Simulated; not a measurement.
# Ba2CuMoO6, r2SCAN: a self-consistent calculation at fixed positions

Program: an electronic-structure code (development build), plane waves with its own PAW datasets. The cell is a known structure type with other elements put in, at an estimated volume. It was generated, and needn't be a real material.

## Input

Lengths are in Å, energies in eV and positions fractional. Keys for the starting density, mixing and convergence are left out.

```yaml
crystal:
  lattice:
    - [0.0, 5.649582, 0.0]
    - [5.649582, 0.0, 0.0]
    - [2.824791, 2.824791, -4.384412]
  atoms:
    - { symbol: Ba, position: [0.75, 0.25, 0.5] }
    - { symbol: Ba, position: [0.25, 0.75, 0.5] }
    - { symbol: Cu, position: [0.0, 0.0, 0.0] }
    - { symbol: Mo, position: [0.5, 0.5, 0.0] }
    - { symbol: O, position: [0.238, 0.272, 0.0] }
    - { symbol: O, position: [0.272, 0.762, 0.0] }
    - { symbol: O, position: [0.762, 0.728, 0.0] }
    - { symbol: O, position: [0.728, 0.238, 0.0] }
    - { symbol: O, position: [0.28, 0.28, 0.44] }
    - { symbol: O, position: [0.72, 0.72, 0.56] }
kpoints:
  mp_grid: { grid: [4, 4, 4], shift: [0.0, 0.0, 0.0] }
magnetization:
  spin_polarized: false
scf:
  occupations: { method: fermi_dirac }
  lower_state_search: "off"
hamiltonian:
  pseudopotentials: { kind: paw }
  xc: r2scan
basis:
  ecutwfc: 500
```

## Result

- Free energy: -26947.1376 eV per cell, -2694.7138 eV per atom (its zero depends on the PAW datasets)
- Energy extrapolated to zero smearing: -26947.0859 eV per cell
- Valence electrons: 89
- k-points at the start of the run: 14
- Spin: not polarised

Electrons near each atom are the smooth valence density's integral over a sphere (radii in Å: Ba 1.40, Cu 1.40, Mo 1.40, O 0.95). The spheres may overlap, only waves up to 11 Å⁻¹ are summed, and the values aren't ionic charges.

| Atom | Electrons |
|---|---|
| Ba 1 | 7.36 |
| Ba 2 | 7.36 |
| Cu 3 | 18.54 |
| Mo 4 | 13.43 |
| O 5 | 5.70 |
| O 6 | 5.70 |
| O 7 | 5.70 |
| O 8 | 5.70 |
| O 9 | 5.71 |
| O 10 | 5.71 |

Long-wave Fourier components of the smooth valence density, as its integral over the cell times exp(-iG·r), in electrons:

| h k l | d, Å | Re | Im |
|---|---|---|---|
| 0 1 0 | 4.749 | 3.58 | 0.00 |
| 0 1 1 | 4.749 | 3.58 | 0.00 |
| 1 0 0 | 4.749 | 3.58 | 0.00 |
| 1 0 1 | 4.749 | 3.58 | 0.00 |
| 0 0 1 | 4.384 | 26.3 | 0.00 |
| 1 1 1 | 3.995 | 25.2 | 0.00 |
| 1 -1 0 | 3.995 | 25.2 | 0.00 |
| 1 1 0 | 2.953 | 19.7 | 0.00 |
| 1 1 2 | 2.953 | 19.7 | 0.00 |
| 1 -1 1 | 2.953 | 19.7 | 0.00 |
| 1 -1 -1 | 2.953 | 19.7 | 0.00 |
| 0 2 1 | 2.825 | 19.0 | 0.00 |
| 2 0 1 | 2.825 | 19.0 | 0.00 |
| 0 1 2 | 2.596 | 11.0 | 0.00 |

This state isn't known to be the ground state.
